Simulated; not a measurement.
# HSnSrGa, HSE06: a self-consistent calculation at fixed positions

Program: an electronic-structure code (development build), plane waves with its own PAW datasets. The cell is a known structure type with other elements put in, at an estimated volume, with no exact symmetry. It was generated, and needn't be a real material.

## Input

Lengths are in Å, energies in eV and positions fractional. Keys for the starting density, mixing and convergence are left out.

```yaml
crystal:
  lattice:
    - [2.05624313, 3.7154864, 0.01558589]
    - [-2.16254005, 3.77685714, -0.01202121]
    - [0.03261114, 0.00243104, 5.04807128]
  atoms:
    - { symbol: H, position: [0.686338, 0.657872, 0.948413] }
    - { symbol: Sn, position: [0.333671, 0.310235, 0.450343] }
    - { symbol: Sr, position: [0.925409, 0.067455, 0.021729] }
    - { symbol: Ga, position: [0.590273, 0.735185, 0.534383] }
kpoints:
  mp_grid: { grid: [2, 2, 1], shift: [0, 0, 0] }
magnetization:
  spin_polarized: false
scf:
  occupations: { method: methfessel_paxton, width: 0.0106 }
hamiltonian:
  pseudopotentials: { kind: paw }
  xc: hse06
basis:
  ecutwfc: 420
```

## Result

The hybrid ran on the mesh above. Its free energy and density were then corrected to a 5×5×4 mesh, by adding the change that a PBE run showed between the two meshes.

- Free energy: -13374.8377 eV per cell, -3343.7094 eV per atom (its zero depends on the PAW datasets)
- Valence electrons: 38
- k-points at the start of the run: 4
- Spin: not polarised

Electrons near each atom are the smooth valence density's integral over a sphere (radii in Å: H 0.66, Sn 1.40, Sr 1.40, Ga 1.40). The spheres may overlap, only waves up to 11 Å⁻¹ are summed, and the values aren't ionic charges.

| Atom | Electrons |
|---|---|
| H 1 | 0.63 |
| Sn 2 | 12.69 |
| Sr 3 | 8.07 |
| Ga 4 | 12.35 |

Long-wave Fourier components of the smooth valence density, as its integral over the cell times exp(-iG·r), in electrons:

| h k l | d, Å | Re | Im |
|---|---|---|---|
| 0 0 1 | 5.048 | -13.6 | -1.79 |
| 1 1 0 | 3.745 | -5.39 | -1.78 |
| 0 1 0 | 3.721 | 0.22 | -0.65 |
| 1 0 0 | 3.630 | -8.51 | 0.43 |
| 0 1 -1 | 3.011 | 12.2 | -2.93 |
| 1 1 1 | 3.009 | 17.0 | 1.32 |
| 1 1 -1 | 3.006 | 9.09 | 1.44 |
| 0 1 1 | 2.980 | 2.68 | -2.81 |
| 1 0 1 | 2.964 | 11.9 | 3.61 |
| 1 0 -1 | 2.931 | 18.0 | 5.53 |
| 0 0 2 | 2.524 | 17.1 | -0.01 |
| 1 2 0 | 2.176 | 15.4 | -2.13 |
| 2 1 0 | 2.122 | 14.6 | 5.65 |
| 1 -1 0 | 2.109 | 12.0 | 6.78 |

This state isn't known to be the ground state.
